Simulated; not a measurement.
# B6Ir8Cd2, LDA: a self-consistent calculation at fixed positions

Program: an electronic-structure code (development build), plane waves with its own PAW datasets. The cell is a known structure type with other elements put in, at an estimated volume. It was generated, and needn't be a real material.

## Input

Lengths are in Å, energies in eV and positions fractional. Keys for the starting density, mixing and convergence are left out.

```yaml
crystal:
  lattice:
    - [2.929576, 0.0, 0.0]
    - [0.0, 24.2513, 0.0]
    - [0.0, 0.0, 2.950294]
  atoms:
    - { symbol: B, position: [0.0, 0.1224, 0.0] }
    - { symbol: B, position: [0.0, 0.8776, 0.0] }
    - { symbol: Ir, position: [0.0, 0.30476, 0.0] }
    - { symbol: Ir, position: [0.0, 0.69524, 0.0] }
    - { symbol: B, position: [0.0, 0.235, 0.5] }
    - { symbol: B, position: [0.0, 0.765, 0.5] }
    - { symbol: Ir, position: [0.5, 0.80476, 0.0] }
    - { symbol: Ir, position: [0.5, 0.19524, 0.0] }
    - { symbol: Ir, position: [0.5, 0.91598, 0.5] }
    - { symbol: Ir, position: [0.5, 0.08402, 0.5] }
    - { symbol: Cd, position: [0.5, 0.5, 0.0] }
    - { symbol: Ir, position: [0.0, 0.41598, 0.5] }
    - { symbol: Ir, position: [0.0, 0.58402, 0.5] }
    - { symbol: B, position: [0.5, 0.6224, 0.0] }
    - { symbol: B, position: [0.5, 0.3776, 0.0] }
    - { symbol: Cd, position: [0.0, 0.0, 0.0] }
kpoints:
  mp_grid: { grid: [6, 1, 6], shift: [0.5, 0.5, 0.5] }
magnetization:
  spin_polarized: false
scf:
  occupations: { method: fermi_dirac }
  lower_state_search: "off"
hamiltonian:
  pseudopotentials: { kind: paw }
  xc: lda
basis:
  ecutwfc: 420
```

## Result

- Free energy: -110442.0973 eV per cell, -6902.6311 eV per atom (its zero depends on the PAW datasets)
- Energy extrapolated to zero smearing: -110441.9731 eV per cell
- Valence electrons: 194
- k-points at the start of the run: 9
- Spin: not polarised

Electrons near each atom are the smooth valence density's integral over a sphere (radii in Å: B 1.15, Ir 1.40, Cd 1.40). The spheres may overlap, only waves up to 11 Å⁻¹ are summed, and the values aren't ionic charges.

| Atom | Electrons |
|---|---|
| B 1 | 2.89 |
| B 2 | 2.89 |
| Ir 3 | 15.95 |
| Ir 4 | 15.95 |
| B 5 | 2.90 |
| B 6 | 2.90 |
| Ir 7 | 16.13 |
| Ir 8 | 16.13 |
| Ir 9 | 16.09 |
| Ir 10 | 16.09 |
| Cd 11 | 18.93 |
| Ir 12 | 16.08 |
| Ir 13 | 16.08 |
| B 14 | 2.88 |
| B 15 | 2.88 |
| Cd 16 | 18.93 |

Long-wave Fourier components of the smooth valence density, as its integral over the cell times exp(-iG·r), in electrons:

| h k l | d, Å | Re | Im |
|---|---|---|---|
| 0 1 0 | 24.251 | 0.55 | 0.00 |
| 0 2 0 | 12.126 | 15.3 | 0.00 |
| 0 3 0 | 8.084 | -1.42 | 0.00 |
| 0 4 0 | 6.063 | 11.6 | 0.00 |
| 0 5 0 | 4.850 | 1.84 | 0.00 |
| 0 6 0 | 4.042 | 1.44 | 0.00 |
| 0 7 0 | 3.465 | -1.85 | 0.00 |
| 0 8 0 | 3.031 | -21.5 | 0.00 |
| 0 0 1 | 2.950 | 28.8 | 0.00 |
| 1 0 0 | 2.930 | 2.34 | 0.00 |
| 0 1 1 | 2.929 | -0.22 | 0.00 |
| 0 1 -1 | 2.929 | -0.22 | 0.00 |
| 1 1 0 | 2.908 | -16.1 | 0.00 |
| 1 -1 0 | 2.908 | -16.1 | 0.00 |

This state isn't known to be the ground state.
